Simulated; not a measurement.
# DyPd3B, a composed functional: a self-consistent calculation at fixed positions

Program: an electronic-structure code (development build), plane waves with its own PAW datasets. The cell matches entry 1511090 of the Crystallography Open Database, at 1.020 times its volume per atom.

## Input

Lengths are in Å, energies in eV and positions fractional. Keys for the starting density, mixing and convergence are left out.

```yaml
crystal:
  lattice:
    - [4.159642, 0.0, 0.0]
    - [0.0, 4.159642, 0.0]
    - [0.0, 0.0, 4.159642]
  atoms:
    - { symbol: Dy, position: [0.0, 0.0, 0.0] }
    - { symbol: Pd, position: [0.0, 0.5, 0.5] }
    - { symbol: Pd, position: [0.5, 0.0, 0.5] }
    - { symbol: Pd, position: [0.5, 0.5, 0.0] }
    - { symbol: B, position: [0.5, 0.5, 0.5] }
kpoints:
  mp_grid: { grid: [4, 4, 4], shift: [0.0, 0.0, 0.0] }
magnetization:
  spin_polarized: false
scf:
  occupations: { method: fermi_dirac }
  lower_state_search: "off"
hamiltonian:
  pseudopotentials: { kind: paw }
  xc: { exchange: { rpbe: 0.13, b88: 0.87 }, correlation: pbe }
basis:
  ecutwfc: 420
```

## Result

- Free energy: -31756.7724 eV per cell, -6351.3545 eV per atom (its zero depends on the PAW datasets)
- Energy extrapolated to zero smearing: -31756.3325 eV per cell
- Valence electrons: 77
- k-points at the start of the run: 10
- Spin: not polarised

Electrons near each atom are the smooth valence density's integral over a sphere (radii in Å: Dy 1.40, Pd 1.40, B 1.15). The spheres may overlap, only waves up to 11 Å⁻¹ are summed, and the values aren't ionic charges.

| Atom | Electrons |
|---|---|
| Dy 1 | 18.06 |
| Pd 2 | 17.64 |
| Pd 3 | 17.64 |
| Pd 4 | 17.64 |
| B 5 | 3.43 |

Long-wave Fourier components of the smooth valence density, as its integral over the cell times exp(-iG·r), in electrons:

| h k l | d, Å | Re | Im |
|---|---|---|---|
| 0 0 1 | 4.160 | -0.85 | 0.00 |
| 0 1 0 | 4.160 | -0.85 | 0.00 |
| 1 0 0 | 4.160 | -0.85 | 0.00 |
| 0 1 1 | 2.941 | 2.34 | 0.00 |
| 0 1 -1 | 2.941 | 2.34 | 0.00 |
| 1 0 1 | 2.941 | 2.34 | 0.00 |
| 1 0 -1 | 2.941 | 2.34 | 0.00 |
| 1 1 0 | 2.941 | 2.34 | 0.00 |
| 1 -1 0 | 2.941 | 2.34 | 0.00 |
| 1 1 1 | 2.402 | 37.9 | 0.00 |
| 1 1 -1 | 2.402 | 37.9 | 0.00 |
| 1 -1 1 | 2.402 | 37.9 | 0.00 |
| 1 -1 -1 | 2.402 | 37.9 | 0.00 |
| 0 0 2 | 2.080 | 33.1 | 0.00 |

This state isn't known to be the ground state.
